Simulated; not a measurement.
# Al2RuTe4, r2SCAN: a self-consistent calculation at fixed positions

Program: an electronic-structure code (development build), plane waves with its own PAW datasets. The cell is a known structure type with other elements put in, at an estimated volume. It was generated, and needn't be a real material.

## Input

Lengths are in Å, energies in eV and positions fractional. Keys for the starting density, mixing and convergence are left out.

```yaml
crystal:
  lattice:
    - [0.0, 5.920567, 0.0]
    - [5.920567, 0.0, 0.0]
    - [2.960283, 2.960283, -6.029651]
  atoms:
    - { symbol: Al, position: [0.5, 0.5, 0.0] }
    - { symbol: Ru, position: [0.0, 0.0, 0.0] }
    - { symbol: Al, position: [0.75, 0.25, 0.5] }
    - { symbol: Te, position: [0.375, 0.375, 0.75] }
    - { symbol: Te, position: [0.625, 0.125, 0.25] }
    - { symbol: Te, position: [0.875, 0.875, 0.75] }
    - { symbol: Te, position: [0.125, 0.625, 0.25] }
kpoints:
  mp_grid: { grid: [4, 4, 3], shift: [0.5, 0.5, 0.5] }
magnetization:
  spin_polarized: false
scf:
  occupations: { method: fermi_dirac, width: 0.0468 }
  lower_state_search: "off"
hamiltonian:
  pseudopotentials: { kind: paw }
  xc: r2scan
basis:
  ecutwfc: 500
```

## Result

- Free energy: -34951.6071 eV per cell, -4993.0867 eV per atom (its zero depends on the PAW datasets)
- Energy extrapolated to zero smearing: -34951.5865 eV per cell
- Valence electrons: 86
- k-points at the start of the run: 24
- Spin: not polarised

Electrons near each atom are the smooth valence density's integral over a sphere (radii in Å: Al 1.40, Ru 1.40, Te 1.40). The spheres may overlap, only waves up to 11 Å⁻¹ are summed, and the values aren't ionic charges.

| Atom | Electrons |
|---|---|
| Al 1 | 2.18 |
| Ru 2 | 15.15 |
| Al 3 | 2.18 |
| Te 4 | 14.25 |
| Te 5 | 14.25 |
| Te 6 | 14.25 |
| Te 7 | 14.25 |

Long-wave Fourier components of the smooth valence density, as its integral over the cell times exp(-iG·r), in electrons:

| h k l | d, Å | Re | Im |
|---|---|---|---|
| 0 0 1 | 6.030 | 14.0 | 0.00 |
| 0 1 0 | 5.315 | 11.8 | -1.64 |
| 0 1 1 | 5.315 | 11.8 | 1.64 |
| 1 0 0 | 5.315 | 11.8 | 1.64 |
| 1 0 1 | 5.315 | 11.8 | -1.64 |
| 1 1 1 | 4.186 | 12.1 | 0.00 |
| 1 -1 0 | 4.186 | 12.1 | 0.00 |
| 1 1 0 | 3.439 | 12.3 | 41.9 |
| 1 1 2 | 3.439 | 12.3 | -41.9 |
| 1 -1 1 | 3.439 | 12.3 | 41.9 |
| 1 -1 -1 | 3.439 | 12.3 | -41.9 |
| 0 1 2 | 3.326 | 9.87 | -0.57 |
| 0 1 -1 | 3.326 | 9.87 | 0.57 |
| 1 0 2 | 3.326 | 9.87 | 0.58 |

This state isn't known to be the ground state.
